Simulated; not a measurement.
# Tl2Bi2Cl2Sb4, PBEsol: a self-consistent calculation at fixed positions

Program: an electronic-structure code (development build), plane waves with its own PAW datasets. The cell is a known structure type with other elements put in, at an estimated volume. It was generated, and needn't be a real material.

## Input

Lengths are in Å, energies in eV and positions fractional. Keys for the starting density, mixing and convergence are left out.

```yaml
crystal:
  lattice:
    - [-6.347739, 0.0, 0.0]
    - [0.0, -6.289078, 0.0]
    - [3.173869, 0.0, 7.008233]
  atoms:
    - { symbol: Tl, position: [0.385, 0.75, 0.77] }
    - { symbol: Tl, position: [0.615, 0.25, 0.23] }
    - { symbol: Bi, position: [0.09, 0.75, 0.18] }
    - { symbol: Bi, position: [0.91, 0.25, 0.82] }
    - { symbol: Cl, position: [0.75, 0.75, 0.5] }
    - { symbol: Cl, position: [0.25, 0.25, 0.5] }
    - { symbol: Sb, position: [0.75, 0.0, 0.0] }
    - { symbol: Sb, position: [0.25, 0.5, 0.0] }
    - { symbol: Sb, position: [0.25, 0.0, 0.0] }
    - { symbol: Sb, position: [0.75, 0.5, 0.0] }
kpoints:
  mp_grid: { grid: [3, 3, 3], shift: [0.0, 0.0, 0.0] }
magnetization:
  spin_polarized: false
scf:
  occupations: { method: methfessel_paxton, width: 0.0146 }
  lower_state_search: "off"
hamiltonian:
  pseudopotentials: { kind: paw }
  xc: pbesol
basis:
  ecutwfc: 420
```

## Result

- Free energy: -74819.4590 eV per cell, -7481.9459 eV per atom (its zero depends on the PAW datasets)
- Energy extrapolated to zero smearing: -74819.4591 eV per cell
- Valence electrons: 130
- k-points at the start of the run: 8
- Spin: not polarised

Electrons near each atom are the smooth valence density's integral over a sphere (radii in Å: Tl 1.40, Bi 1.40, Cl 1.28, Sb 1.40). The spheres may overlap, only waves up to 11 Å⁻¹ are summed, and the values aren't ionic charges.

| Atom | Electrons |
|---|---|
| Tl 1 | 11.45 |
| Tl 2 | 11.45 |
| Bi 3 | 13.32 |
| Bi 4 | 13.32 |
| Cl 5 | 6.09 |
| Cl 6 | 6.09 |
| Sb 7 | 13.52 |
| Sb 8 | 13.52 |
| Sb 9 | 13.52 |
| Sb 10 | 13.52 |

Long-wave Fourier components of the smooth valence density, as its integral over the cell times exp(-iG·r), in electrons:

| h k l | d, Å | Re | Im |
|---|---|---|---|
| 0 0 1 | 7.008 | 54.4 | 0.00 |
| 1 0 0 | 5.782 | 4.66 | 0.00 |
| 1 0 -1 | 5.782 | 4.66 | 0.00 |
| 0 1 1 | 4.681 | 0.83 | 0.00 |
| 0 1 -1 | 4.681 | -0.83 | 0.00 |
| 1 1 0 | 4.257 | 13.2 | 0.00 |
| 1 1 -1 | 4.257 | -13.2 | 0.00 |
| 1 -1 0 | 4.257 | -13.2 | 0.00 |
| 1 -1 -1 | 4.257 | 13.2 | 0.00 |
| 1 0 1 | 3.763 | 7.10 | 0.00 |
| 1 0 -2 | 3.763 | 7.10 | 0.00 |
| 0 0 2 | 3.504 | 21.4 | 0.00 |
| 1 1 1 | 3.229 | 37.1 | 0.00 |
| 1 -1 1 | 3.229 | -37.1 | 0.00 |

This state isn't known to be the ground state.
